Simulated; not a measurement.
# O6Ba, a composed functional: a self-consistent calculation at fixed positions

Program: an electronic-structure code (development build), plane waves with its own PAW datasets. The system is an isolated atom, molecule or cluster in a periodic box.

## Input

Lengths are in Å, energies in eV and positions fractional. Keys for the starting density, mixing and convergence are left out.

```yaml
crystal:
  lattice:
    - [16.955138, 0.0, 0.0]
    - [0.0, 16.955138, 0.0]
    - [0.0, 0.0, 16.955138]
  atoms:
    - { symbol: O, position: [0.344701929, 0.5, 0.553740514] }
    - { symbol: O, position: [0.498656863, 0.419840371, 0.643924681] }
    - { symbol: O, position: [0.501343137, 0.419840371, 0.356075319] }
    - { symbol: O, position: [0.498656863, 0.580159629, 0.643924681] }
    - { symbol: O, position: [0.501343137, 0.580159629, 0.356075319] }
    - { symbol: Ba, position: [0.5, 0.5, 0.5] }
    - { symbol: O, position: [0.655298071, 0.5, 0.446259486] }
kpoints:
  mp_grid: { grid: [1, 1, 1], shift: [0.0, 0.0, 0.0] }
magnetization:
  spin_polarized: false
scf:
  occupations: { method: cold, width: 0.1553 }
  lower_state_search: "off"
hamiltonian:
  pseudopotentials: { kind: paw }
  xc: { exchange: r2scan, correlation: pbesol }
basis:
  ecutwfc: 500
```

## Result

- Free energy: -9358.9205 eV per cell, -1336.9886 eV per atom (its zero depends on the PAW datasets)
- Energy extrapolated to zero smearing: -9358.8736 eV per cell
- Valence electrons: 46
- k-points at the start of the run: 1
- Spin: not polarised

Electrons near each atom are the smooth valence density's integral over a sphere (radii in Å: O 0.95, Ba 1.40). The spheres may overlap, only waves up to 11 Å⁻¹ are summed, and the values aren't ionic charges.

| Atom | Electrons |
|---|---|
| O 1 | 5.15 |
| O 2 | 5.13 |
| O 3 | 5.13 |
| O 4 | 5.13 |
| O 5 | 5.13 |
| Ba 6 | 7.30 |
| O 7 | 5.15 |

Long-wave Fourier components of the smooth valence density, as its integral over the cell times exp(-iG·r), in electrons:

| h k l | d, Å | Re | Im |
|---|---|---|---|
| 0 0 1 | 16.955 | -35.2 | 0.00 |
| 0 1 0 | 16.955 | -42.3 | 0.00 |
| 1 0 0 | 16.955 | -39.9 | 0.00 |
| 0 1 1 | 11.989 | 32.8 | 0.00 |
| 0 1 -1 | 11.989 | 32.8 | 0.00 |
| 1 0 1 | 11.989 | 33.2 | 0.00 |
| 1 0 -1 | 11.989 | 26.1 | 0.00 |
| 1 1 0 | 11.989 | 36.3 | 0.00 |
| 1 -1 0 | 11.989 | 36.3 | 0.00 |
| 1 1 1 | 9.789 | -30.8 | 0.00 |
| 1 1 -1 | 9.789 | -23.9 | 0.00 |
| 1 -1 1 | 9.789 | -30.8 | 0.00 |
| 1 -1 -1 | 9.789 | -23.9 | 0.00 |
| 0 0 2 | 8.478 | 11.5 | 0.00 |

This state isn't known to be the ground state.
